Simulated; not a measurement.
# Ba2Pd2Sc2H6, PBE: a self-consistent calculation at fixed positions

Program: an electronic-structure code (development build), plane waves with its own PAW datasets. The cell is a known structure type with other elements put in, then strained and with its atoms displaced. It was generated, and needn't be a real material.

## Input

Lengths are in Å, energies in eV and positions fractional. Keys for the starting density, mixing and convergence are left out.

```yaml
crystal:
  lattice:
    - [2.956793, 5.160293, 0.153094]
    - [-2.90277, 5.129102, 0.147526]
    - [0.00558, 0.173936, 5.767636]
  atoms:
    - { symbol: Ba, position: [0.662527, 0.663482, 0.253858] }
    - { symbol: Ba, position: [0.33812, 0.32645, 0.75215] }
    - { symbol: Pd, position: [0.323337, 0.344393, 0.25183] }
    - { symbol: Pd, position: [0.668738, 0.666714, 0.749207] }
    - { symbol: Sc, position: [0.00229, 0.995134, 0.992626] }
    - { symbol: Sc, position: [0.001262, 0.003054, 0.503476] }
    - { symbol: H, position: [0.164423, 0.15303, 0.250083] }
    - { symbol: H, position: [0.844693, 0.308902, 0.756597] }
    - { symbol: H, position: [0.689889, 0.153323, 0.253734] }
    - { symbol: H, position: [0.839371, 0.84612, 0.751893] }
    - { symbol: H, position: [0.149889, 0.688953, 0.252608] }
    - { symbol: H, position: [0.306764, 0.856822, 0.750388] }
kpoints:
  mp_grid: { grid: [4, 4, 3], shift: [0.0, 0.0, 0.5] }
magnetization:
  spin_polarized: false
scf:
  occupations: { method: fermi_dirac }
  lower_state_search: "off"
hamiltonian:
  pseudopotentials: { kind: paw }
  xc: pbe
basis:
  ecutwfc: 420
```

## Result

- Free energy: -30215.3992 eV per cell, -2517.9499 eV per atom (its zero depends on the PAW datasets)
- Energy extrapolated to zero smearing: -30215.2803 eV per cell
- Valence electrons: 84
- k-points at the start of the run: 26
- Spin: not polarised

Electrons near each atom are the smooth valence density's integral over a sphere (radii in Å: Ba 1.40, Pd 1.40, Sc 1.40, H 0.66). The spheres may overlap, only waves up to 11 Å⁻¹ are summed, and the values aren't ionic charges.

| Atom | Electrons |
|---|---|
| Ba 1 | 7.46 |
| Ba 2 | 7.47 |
| Pd 3 | 17.44 |
| Pd 4 | 17.42 |
| Sc 5 | 9.66 |
| Sc 6 | 9.65 |
| H 7 | 0.66 |
| H 8 | 0.67 |
| H 9 | 0.65 |
| H 10 | 0.67 |
| H 11 | 0.68 |
| H 12 | 0.67 |

Long-wave Fourier components of the smooth valence density, as its integral over the cell times exp(-iG·r), in electrons:

| h k l | d, Å | Re | Im |
|---|---|---|---|
| 0 0 1 | 5.760 | -0.34 | 0.64 |
| 1 1 0 | 5.138 | -3.11 | -0.12 |
| 1 0 0 | 5.113 | -2.38 | -0.55 |
| 0 1 0 | 5.067 | -3.75 | 0.42 |
| 1 1 1 | 3.952 | 16.5 | 0.42 |
| 1 0 1 | 3.884 | -16.9 | -0.19 |
| 0 1 1 | 3.858 | -15.6 | 1.95 |
| 1 0 -1 | 3.767 | 17.0 | -0.01 |
| 0 1 -1 | 3.753 | 15.8 | -1.38 |
| 1 1 -1 | 3.726 | -16.0 | 0.30 |
| 2 1 0 | 2.970 | 41.2 | 0.42 |
| 1 2 0 | 2.943 | 40.9 | -0.75 |
| 1 -1 0 | 2.930 | 40.6 | 0.86 |
| 0 0 2 | 2.880 | -21.0 | 0.81 |

This state isn't known to be the ground state.
